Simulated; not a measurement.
# LiRuF6, RPBE: a self-consistent calculation at fixed positions

Program: an electronic-structure code (development build), plane waves with its own PAW datasets. The cell is a known structure type with other elements put in, at an estimated volume. It was generated, and needn't be a real material.

## Input

Lengths are in Å, energies in eV and positions fractional. Keys for the starting density, mixing and convergence are left out.

```yaml
crystal:
  lattice:
    - [2.551454, 4.419245, 0.0]
    - [-2.551454, 4.419245, 0.0]
    - [0.0, -2.946164, 4.59408]
  atoms:
    - { symbol: Li, position: [0.5, 0.5, 0.5] }
    - { symbol: Ru, position: [0.0, 0.0, 0.0] }
    - { symbol: F, position: [0.2352, 0.8902, 0.7615] }
    - { symbol: F, position: [0.6361, 0.2352, 0.7615] }
    - { symbol: F, position: [0.8902, 0.6361, 0.7615] }
    - { symbol: F, position: [0.7648, 0.1098, 0.2385] }
    - { symbol: F, position: [0.3639, 0.7648, 0.2385] }
    - { symbol: F, position: [0.1098, 0.3639, 0.2385] }
kpoints:
  mp_grid: { grid: [4, 4, 4], shift: [0.0, 0.0, 0.5] }
magnetization:
  spin_polarized: false
scf:
  occupations: { method: gaussian, width: 0.2954 }
  lower_state_search: "off"
hamiltonian:
  pseudopotentials: { kind: paw }
  xc: rpbe
basis:
  ecutwfc: 420
```

## Result

- Free energy: -10953.7947 eV per cell, -1369.2243 eV per atom (its zero depends on the PAW datasets)
- Energy extrapolated to zero smearing: -10953.5617 eV per cell
- Valence electrons: 61
- k-points at the start of the run: 12
- Spin: not polarised

Electrons near each atom are the smooth valence density's integral over a sphere (radii in Å: Li 1.40, Ru 1.40, F 0.96). The spheres may overlap, only waves up to 11 Å⁻¹ are summed, and the values aren't ionic charges.

| Atom | Electrons |
|---|---|
| Li 1 | 3.07 |
| Ru 2 | 16.07 |
| F 3 | 6.70 |
| F 4 | 6.70 |
| F 5 | 6.70 |
| F 6 | 6.70 |
| F 7 | 6.70 |
| F 8 | 6.70 |

Long-wave Fourier components of the smooth valence density, as its integral over the cell times exp(-iG·r), in electrons:

| h k l | d, Å | Re | Im |
|---|---|---|---|
| 0 0 1 | 4.594 | 12.7 | 0.00 |
| 1 1 -1 | 4.208 | 12.1 | 0.00 |
| 0 1 0 | 4.208 | 12.1 | 0.00 |
| 1 0 0 | 4.208 | 12.1 | 0.00 |
| 0 1 -1 | 3.720 | 17.7 | 0.00 |
| 1 0 -1 | 3.720 | 17.7 | 0.00 |
| 1 1 0 | 3.720 | 17.7 | 0.00 |
| 0 1 1 | 2.717 | 6.33 | 0.00 |
| 1 0 1 | 2.717 | 6.33 | 0.00 |
| 1 1 -2 | 2.717 | 6.33 | 0.00 |
| 1 2 -1 | 2.551 | -4.09 | 0.00 |
| 1 -1 0 | 2.551 | -4.09 | 0.00 |
| 2 1 -1 | 2.551 | -4.09 | 0.00 |
| 0 1 -2 | 2.339 | 4.22 | 0.00 |

This state isn't known to be the ground state.
